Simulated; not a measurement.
# Bi2F6, a composed functional: a self-consistent calculation at fixed positions

Program: an electronic-structure code (development build), plane waves with its own PAW datasets. The cell is strained, with displaced atoms. It was generated, and needn't be a real material.

## Input

Lengths are in Å, energies in eV and positions fractional. Keys for the starting density, mixing and convergence are left out.

```yaml
crystal:
  lattice:
    - [-2.909222, -0.007638, 2.827939]
    - [2.893853, 0.031478, 2.81257]
    - [0.039116, 5.768852, 0.02384]
  atoms:
    - { symbol: Bi, position: [0.981187, 0.958255, 0.006767] }
    - { symbol: Bi, position: [0.469354, 0.491114, 0.47499] }
    - { symbol: F, position: [0.032584, 0.041951, 0.494613] }
    - { symbol: F, position: [0.413899, 0.473257, 0.976035] }
    - { symbol: F, position: [0.987748, 0.508994, 0.237678] }
    - { symbol: F, position: [0.540113, 0.029654, 0.720483] }
    - { symbol: F, position: [0.027693, 0.414364, 0.731975] }
    - { symbol: F, position: [0.513148, 0.012807, 0.32101] }
kpoints:
  mp_grid: { grid: [5, 5, 3], shift: [0.5, 0.0, 0.5] }
magnetization:
  spin_polarized: false
scf:
  occupations: { method: fermi_dirac }
  lower_state_search: "off"
hamiltonian:
  pseudopotentials: { kind: paw }
  xc: { exchange: r2scan, correlation: pbesol }
basis:
  ecutwfc: 500
```

## Result

- Free energy: -29718.9335 eV per cell, -3714.8667 eV per atom (its zero depends on the PAW datasets)
- Energy extrapolated to zero smearing: -29718.9335 eV per cell
- Valence electrons: 72
- k-points at the start of the run: 38
- Spin: not polarised

Electrons near each atom are the smooth valence density's integral over a sphere (radii in Å: Bi 1.40, F 0.96). The spheres may overlap, only waves up to 11 Å⁻¹ are summed, and the values aren't ionic charges.

| Atom | Electrons |
|---|---|
| Bi 1 | 12.25 |
| Bi 2 | 12.44 |
| F 3 | 6.77 |
| F 4 | 6.73 |
| F 5 | 6.79 |
| F 6 | 6.75 |
| F 7 | 6.77 |
| F 8 | 6.82 |

Long-wave Fourier components of the smooth valence density, as its integral over the cell times exp(-iG·r), in electrons:

| h k l | d, Å | Re | Im |
|---|---|---|---|
| 0 0 1 | 5.768 | -4.36 | -1.00 |
| 1 0 0 | 4.056 | 0.96 | -3.74 |
| 0 1 0 | 4.034 | 0.31 | -5.10 |
| 0 1 1 | 3.330 | 5.94 | 5.07 |
| 1 0 -1 | 3.323 | 8.77 | 0.88 |
| 1 0 1 | 3.312 | 10.0 | 0.10 |
| 0 1 -1 | 3.282 | -2.22 | 2.79 |
| 1 -1 0 | 2.901 | 5.16 | 5.43 |
| 0 0 2 | 2.884 | 6.16 | 3.87 |
| 1 1 0 | 2.820 | 2.40 | 6.65 |
| 1 -1 -1 | 2.606 | 7.25 | -0.77 |
| 1 -1 1 | 2.578 | -1.68 | -0.85 |
| 1 1 1 | 2.542 | 2.26 | 5.28 |
| 1 1 -1 | 2.525 | 2.03 | 6.30 |

This state isn't known to be the ground state.
